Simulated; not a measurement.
# Cu2O4Ag2, r2SCAN: a self-consistent calculation at fixed positions

Program: an electronic-structure code (development build), plane waves with its own PAW datasets. The cell matches entry 3000419 of the Crystallography Open Database, at 1.010 times its volume per atom.

## Input

Lengths are in Å, energies in eV and positions fractional. Keys for the starting density, mixing and convergence are left out.

```yaml
crystal:
  lattice:
    - [3.04962412, 0.0, 0.0]
    - [-1.52481206, 2.64105076, 0.0]
    - [0.0, 0.0, 12.43833202]
  atoms:
    - { symbol: Cu, position: [0.0, 0.0, 0.0], spin: 1.0 }
    - { symbol: Cu, position: [0.0, 0.0, 0.5], spin: -1.0 }
    - { symbol: O, position: [0.33333, 0.66667, 0.08333] }
    - { symbol: O, position: [0.66667, 0.33333, 0.58333] }
    - { symbol: O, position: [0.33333, 0.66667, 0.41667] }
    - { symbol: O, position: [0.66667, 0.33333, 0.91667] }
    - { symbol: Ag, position: [0.33333, 0.66667, 0.25] }
    - { symbol: Ag, position: [0.66667, 0.33333, 0.75] }
kpoints:
  mp_grid: { grid: [7, 7, 2], shift: [0.0, 0.0, 0.5] }
magnetization:
  spin_polarized: true
scf:
  occupations: { method: cold, width: 0.0186 }
hamiltonian:
  pseudopotentials: { kind: paw }
  xc: r2scan
basis:
  ecutwfc: 500
```

## Result

- Free energy: -30738.1663 eV per cell, -3842.2708 eV per atom (its zero depends on the PAW datasets)
- Energy extrapolated to zero smearing: -30738.1663 eV per cell
- Valence electrons: 100
- k-points at the start of the run: 12
- Spin: collinear
- Total spin moment of the cell: about 0.0 μB

Electrons near each atom are the smooth valence density's integral over a sphere (radii in Å: Cu 1.40, O 0.95, Ag 1.40). The spheres may overlap, only waves up to 11 Å⁻¹ are summed, and the values aren't ionic charges. The spin moments are the program's own, from other spheres that don't overlap.

| Atom | Electrons | Spin moment, μB |
|---|---|---|
| Cu 1 | 18.83 | 0.95 |
| Cu 2 | 18.83 | -0.95 |
| O 3 | 5.63 | 0.45 |
| O 4 | 5.63 | -0.45 |
| O 5 | 5.63 | -0.45 |
| O 6 | 5.63 | 0.45 |
| Ag 7 | 18.09 | 0.00 |
| Ag 8 | 18.09 | 0.00 |

Long-wave Fourier components of the smooth valence density, as the integral over the cell of the density times exp(-iG·r), in electrons:

| h k l | d, Å | Re | Im |
|---|---|---|---|
| 0 0 2 | 6.219 | 12.3 | 0.00 |
| 0 0 4 | 3.110 | 46.0 | 0.00 |
| 0 1 0 | 2.641 | 7.56 | 0.00 |
| 1 0 0 | 2.641 | 7.56 | 0.00 |
| 1 -1 0 | 2.641 | 7.56 | 0.00 |
| 0 1 1 | 2.583 | 26.2 | 0.00 |
| 0 1 -1 | 2.583 | -26.2 | 0.00 |
| 1 0 1 | 2.583 | -26.2 | 0.00 |
| 1 0 -1 | 2.583 | 26.2 | 0.00 |
| 1 -1 1 | 2.583 | 26.2 | 0.00 |
| 1 -1 -1 | 2.583 | -26.2 | 0.00 |
| 0 1 2 | 2.431 | 32.6 | 0.00 |
| 0 1 -2 | 2.431 | 32.6 | 0.00 |
| 1 0 2 | 2.431 | 32.6 | 0.00 |

This state isn't known to be the ground state.
